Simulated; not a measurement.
# Tl3Y3Mg3, r2SCAN: a self-consistent calculation at fixed positions

Program: an electronic-structure code (development build), plane waves with its own PAW datasets. The cell is a slab in vacuum. It was generated, and needn't be a real material.

## Input

Lengths are in Å, energies in eV and positions fractional. Keys for the starting density, mixing and convergence are left out.

```yaml
crystal:
  lattice:
    - [7.57975, 0.0, 0.0]
    - [-0.057694, -4.663592, 0.0]
    - [0.0, 0.0, 22.32712144]
  atoms:
    - { symbol: Tl, position: [0.590859, 0.492555, 0.48576363] }
    - { symbol: Tl, position: [0.101858, 0.45415, 0.59163276] }
    - { symbol: "Y", position: [0.867081, 0.95574, 0.49384898] }
    - { symbol: "Y", position: [0.524474, 0.057924, 0.38746102] }
    - { symbol: "Y", position: [0.377676, 0.985199, 0.55696708] }
    - { symbol: Tl, position: [0.065019, 0.047162, 0.39646211] }
    - { symbol: Mg, position: [0.724726, 0.467383, 0.6192971] }
    - { symbol: Mg, position: [0.826285, 0.472199, 0.38070291] }
    - { symbol: Mg, position: [0.150784, 0.398022, 0.47437542] }
kpoints:
  mp_grid: { grid: [3, 4, 1], shift: [0.5, 0.5, 0.0] }
magnetization:
  spin_polarized: false
scf:
  occupations: { method: gaussian, width: 0.0221 }
  lower_state_search: "off"
hamiltonian:
  pseudopotentials: { kind: paw }
  xc: r2scan
efield:
  axis: 3
  dipole_correction: true
basis:
  ecutwfc: 500
```

## Result

- Free energy: -51730.6222 eV per cell, -5747.8469 eV per atom (its zero depends on the PAW datasets)
- Energy extrapolated to zero smearing: -51730.6198 eV per cell
- Valence electrons: 102
- k-points at the start of the run: 6
- Spin: not polarised

Electrons near each atom are the smooth valence density's integral over a sphere (radii in Å: Tl 1.40, Y 1.40, Mg 1.40). The spheres may overlap, only waves up to 11 Å⁻¹ are summed, and the values aren't ionic charges.

| Atom | Electrons |
|---|---|
| Tl 1 | 11.50 |
| Tl 2 | 11.38 |
| Y 3 | 8.91 |
| Y 4 | 8.71 |
| Y 5 | 8.70 |
| Tl 6 | 11.53 |
| Mg 7 | 8.68 |
| Mg 8 | 8.93 |
| Mg 9 | 9.13 |

Long-wave Fourier components of the smooth valence density, as the integral over the cell of the density times exp(-iG·r), in electrons:

| h k l | d, Å | Re | Im |
|---|---|---|---|
| 0 0 1 | 22.327 | -87.2 | -7.16 |
| 0 0 2 | 11.164 | 50.6 | 10.1 |
| 1 0 0 | 7.579 | 8.90 | 6.37 |
| 0 0 3 | 7.442 | -10.8 | -7.61 |
| 1 0 1 | 7.177 | -3.69 | -5.85 |
| 1 0 -1 | 7.177 | -10.2 | -2.07 |
| 1 0 2 | 6.271 | -3.70 | 1.78 |
| 1 0 -2 | 6.271 | 7.61 | -4.63 |
| 0 0 4 | 5.582 | -14.9 | 2.24 |
| 1 0 3 | 5.310 | 10.5 | 1.96 |
| 1 0 -3 | 5.310 | -2.90 | 9.26 |
| 0 1 0 | 4.664 | -11.0 | -14.3 |
| 0 1 1 | 4.565 | 6.25 | 0.81 |
| 0 1 -1 | 4.565 | 11.8 | 22.4 |

This state isn't known to be the ground state.
